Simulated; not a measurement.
# Rb2Au2Br4, PBE: a self-consistent calculation at fixed positions

Program: an electronic-structure code (development build), plane waves with its own PAW datasets. The cell is a known structure type with other elements put in, then strained and with its atoms displaced. It was generated, and needn't be a real material.

## Input

Lengths are in Å, energies in eV and positions fractional. Keys for the starting density, mixing and convergence are left out.

```yaml
crystal:
  lattice:
    - [0.03141, 4.670018, 0.012444]
    - [10.09339, -2.266721, 0.155943]
    - [-0.096952, -0.016175, -6.110085]
  atoms:
    - { symbol: Rb, position: [0.559448, 0.158043, 0.740985] }
    - { symbol: Rb, position: [0.420859, 0.836802, 0.256063] }
    - { symbol: Au, position: [0.199531, 0.407533, 0.247176] }
    - { symbol: Au, position: [0.796047, 0.59803, 0.753121] }
    - { symbol: Br, position: [0.927955, 0.857364, 0.750913] }
    - { symbol: Br, position: [0.079081, 0.147708, 0.242122] }
    - { symbol: Br, position: [0.209778, 0.434722, 0.750231] }
    - { symbol: Br, position: [0.78793, 0.555923, 0.239521] }
kpoints:
  mp_grid: { grid: [4, 2, 3], shift: [0.5, 0.5, 0.5] }
magnetization:
  spin_polarized: false
scf:
  occupations: { method: fermi_dirac }
  lower_state_search: "off"
hamiltonian:
  pseudopotentials: { kind: paw }
  xc: pbe
basis:
  ecutwfc: 420
```

## Result

- Free energy: -43972.3851 eV per cell, -5496.5481 eV per atom (its zero depends on the PAW datasets)
- Energy extrapolated to zero smearing: -43972.3843 eV per cell
- Valence electrons: 84
- k-points at the start of the run: 12
- Spin: not polarised

Electrons near each atom are the smooth valence density's integral over a sphere (radii in Å: Rb 1.40, Au 1.40, Br 1.40). The spheres may overlap, only waves up to 11 Å⁻¹ are summed, and the values aren't ionic charges.

| Atom | Electrons |
|---|---|
| Rb 1 | 7.42 |
| Rb 2 | 7.42 |
| Au 3 | 17.67 |
| Au 4 | 17.64 |
| Br 5 | 6.06 |
| Br 6 | 6.07 |
| Br 7 | 6.00 |
| Br 8 | 6.02 |

Long-wave Fourier components of the smooth valence density, as its integral over the cell times exp(-iG·r), in electrons:

| h k l | d, Å | Re | Im |
|---|---|---|---|
| 0 1 0 | 10.105 | -25.4 | 0.16 |
| 0 0 1 | 6.108 | 0.66 | 0.02 |
| 0 1 -1 | 5.302 | 10.5 | -0.68 |
| 0 1 1 | 5.155 | -12.4 | 0.77 |
| 0 2 0 | 5.052 | 10.8 | -0.08 |
| 1 0 0 | 4.563 | 9.11 | -0.75 |
| 1 -1 0 | 4.537 | 8.77 | -0.26 |
| 0 2 -1 | 3.955 | -21.7 | 0.39 |
| 1 1 0 | 3.862 | -26.7 | -0.25 |
| 0 2 1 | 3.833 | 22.6 | -0.94 |
| 1 -2 0 | 3.814 | -23.8 | -0.85 |
| 1 0 -1 | 3.677 | 27.2 | 0.67 |
| 1 -1 1 | 3.646 | 27.9 | 1.10 |
| 1 -1 -1 | 3.638 | -26.3 | -1.35 |

This state isn't known to be the ground state.
